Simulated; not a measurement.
# O6Na3Tl3, PBEsol: a self-consistent calculation at fixed positions

Program: an electronic-structure code (development build), plane waves with its own PAW datasets. The cell is a slab in vacuum. It was generated, and needn't be a real material.

## Input

Lengths are in Å, energies in eV and positions fractional. Keys for the starting density, mixing and convergence are left out.

```yaml
crystal:
  lattice:
    - [5.857142, 0.0, 0.0]
    - [-1.001857, 3.362965, 0.0]
    - [0.0, 0.0, 24.39698142]
  atoms:
    - { symbol: O, position: [0.750775, 0.32576, 0.33583015] }
    - { symbol: O, position: [0.630891, 0.735816, 0.45636292] }
    - { symbol: O, position: [0.541566, 0.211353, 0.57798276] }
    - { symbol: O, position: [0.200413, 0.029743, 0.39515555] }
    - { symbol: O, position: [0.085235, 0.468799, 0.5159454] }
    - { symbol: O, position: [0.005813, 0.922594, 0.63349685] }
    - { symbol: Na, position: [0.47932, 0.665152, 0.36436587] }
    - { symbol: Na, position: [0.359194, 0.118543, 0.48588832] }
    - { symbol: Na, position: [0.275361, 0.587258, 0.60541299] }
    - { symbol: Tl, position: [0.910906, 0.387835, 0.42216113] }
    - { symbol: Tl, position: [0.815952, 0.846032, 0.54891799] }
    - { symbol: Tl, position: [0.739106, 0.266092, 0.66416985] }
kpoints:
  mp_grid: { grid: [3, 5, 1], shift: [0.5, 0.0, 0.0] }
magnetization:
  spin_polarized: false
scf:
  occupations: { method: fermi_dirac }
hamiltonian:
  pseudopotentials: { kind: paw }
  xc: pbesol
basis:
  ecutwfc: 420
efield:
  axis: 3
  dipole_correction: true
```

## Result

- Free energy: -41672.4004 eV per cell, -3472.7000 eV per atom (its zero depends on the PAW datasets)
- Energy extrapolated to zero smearing: -41672.1984 eV per cell
- Valence electrons: 102
- k-points at the start of the run: 8
- Spin: not polarised

Electrons near each atom are the smooth valence density's integral over a sphere (radii in Å: O 0.95, Na 1.40, Tl 1.40). The spheres may overlap, only waves up to 11 Å⁻¹ are summed, and the values aren't ionic charges.

| Atom | Electrons |
|---|---|
| O 1 | 5.30 |
| O 2 | 5.44 |
| O 3 | 5.49 |
| O 4 | 5.38 |
| O 5 | 5.46 |
| O 6 | 5.49 |
| Na 7 | 8.32 |
| Na 8 | 8.40 |
| Na 9 | 8.39 |
| Tl 10 | 11.10 |
| Tl 11 | 11.15 |
| Tl 12 | 11.22 |

Long-wave Fourier components of the smooth valence density, as its integral over the cell times exp(-iG·r), in electrons:

| h k l | d, Å | Re | Im |
|---|---|---|---|
| 0 0 1 | 24.397 | -80.8 | 4.26 |
| 0 0 2 | 12.198 | 33.0 | -4.04 |
| 0 0 3 | 8.132 | 8.42 | 0.19 |
| 0 0 4 | 6.099 | -21.7 | 2.53 |
| 1 0 0 | 5.613 | 1.12 | 13.3 |
| 1 0 1 | 5.470 | -4.89 | -2.95 |
| 1 0 -1 | 5.470 | 1.66 | -11.2 |
| 1 0 2 | 5.099 | 5.31 | -8.83 |
| 1 0 -2 | 5.099 | -0.45 | -0.18 |
| 0 0 5 | 4.879 | 11.0 | -1.36 |
| 1 0 3 | 4.620 | -1.81 | 8.58 |
| 1 0 -3 | 4.620 | -2.64 | 8.71 |
| 1 0 4 | 4.130 | -2.01 | 4.00 |
| 1 0 -4 | 4.130 | 2.72 | -7.03 |

This state isn't known to be the ground state.
